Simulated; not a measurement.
# Cd2Mg2, PBE: a self-consistent calculation at fixed positions

Program: an electronic-structure code (development build), plane waves with its own PAW datasets. The cell matches entry 2310317 of the Crystallography Open Database, at 1.018 times its volume per atom.

## Input

Lengths are in Å, energies in eV and positions fractional. Keys for the starting density, mixing and convergence are left out.

```yaml
crystal:
  lattice:
    - [5.03558, 0.0, 0.0]
    - [0.0, 3.246752, 0.0]
    - [0.0, 0.0, 5.309136]
  atoms:
    - { symbol: Cd, position: [0.25, 0.0, 0.177] }
    - { symbol: Cd, position: [0.75, 0.0, 0.823] }
    - { symbol: Mg, position: [0.25, 0.5, 0.682] }
    - { symbol: Mg, position: [0.75, 0.5, 0.318] }
kpoints:
  mp_grid: { grid: [4, 6, 4], shift: [0.0, 0.0, 0.5] }
magnetization:
  spin_polarized: false
scf:
  occupations: { method: fermi_dirac }
  lower_state_search: "off"
hamiltonian:
  pseudopotentials: { kind: paw }
  xc: pbe
basis:
  ecutwfc: 420
```

## Result

- Free energy: -20356.9247 eV per cell, -5089.2312 eV per atom (its zero depends on the PAW datasets)
- Energy extrapolated to zero smearing: -20356.9038 eV per cell
- Valence electrons: 60
- k-points at the start of the run: 24
- Spin: not polarised

Electrons near each atom are the smooth valence density's integral over a sphere (radii in Å: Cd 1.40, Mg 1.40). The spheres may overlap, only waves up to 11 Å⁻¹ are summed, and the values aren't ionic charges.

| Atom | Electrons |
|---|---|
| Cd 1 | 18.77 |
| Cd 2 | 18.77 |
| Mg 3 | 8.86 |
| Mg 4 | 8.86 |

Long-wave Fourier components of the smooth valence density, as its integral over the cell times exp(-iG·r), in electrons:

| h k l | d, Å | Re | Im |
|---|---|---|---|
| 0 0 1 | 5.309 | 8.21 | 0.00 |
| 1 0 1 | 3.654 | -13.1 | 0.00 |
| 1 0 -1 | 3.654 | 13.1 | 0.00 |
| 0 1 0 | 3.247 | 13.7 | 0.00 |
| 0 1 1 | 2.770 | 16.9 | 0.00 |
| 0 1 -1 | 2.770 | 16.9 | 0.00 |
| 0 0 2 | 2.655 | -23.7 | 0.00 |
| 2 0 0 | 2.518 | -36.4 | 0.00 |
| 1 1 1 | 2.427 | -31.9 | 0.00 |
| 1 1 -1 | 2.427 | 31.9 | 0.00 |
| 1 -1 1 | 2.427 | -31.9 | 0.00 |
| 1 -1 -1 | 2.427 | 31.9 | 0.00 |
| 1 0 2 | 2.348 | -26.8 | 0.00 |
| 1 0 -2 | 2.348 | 26.8 | 0.00 |

This state isn't known to be the ground state.
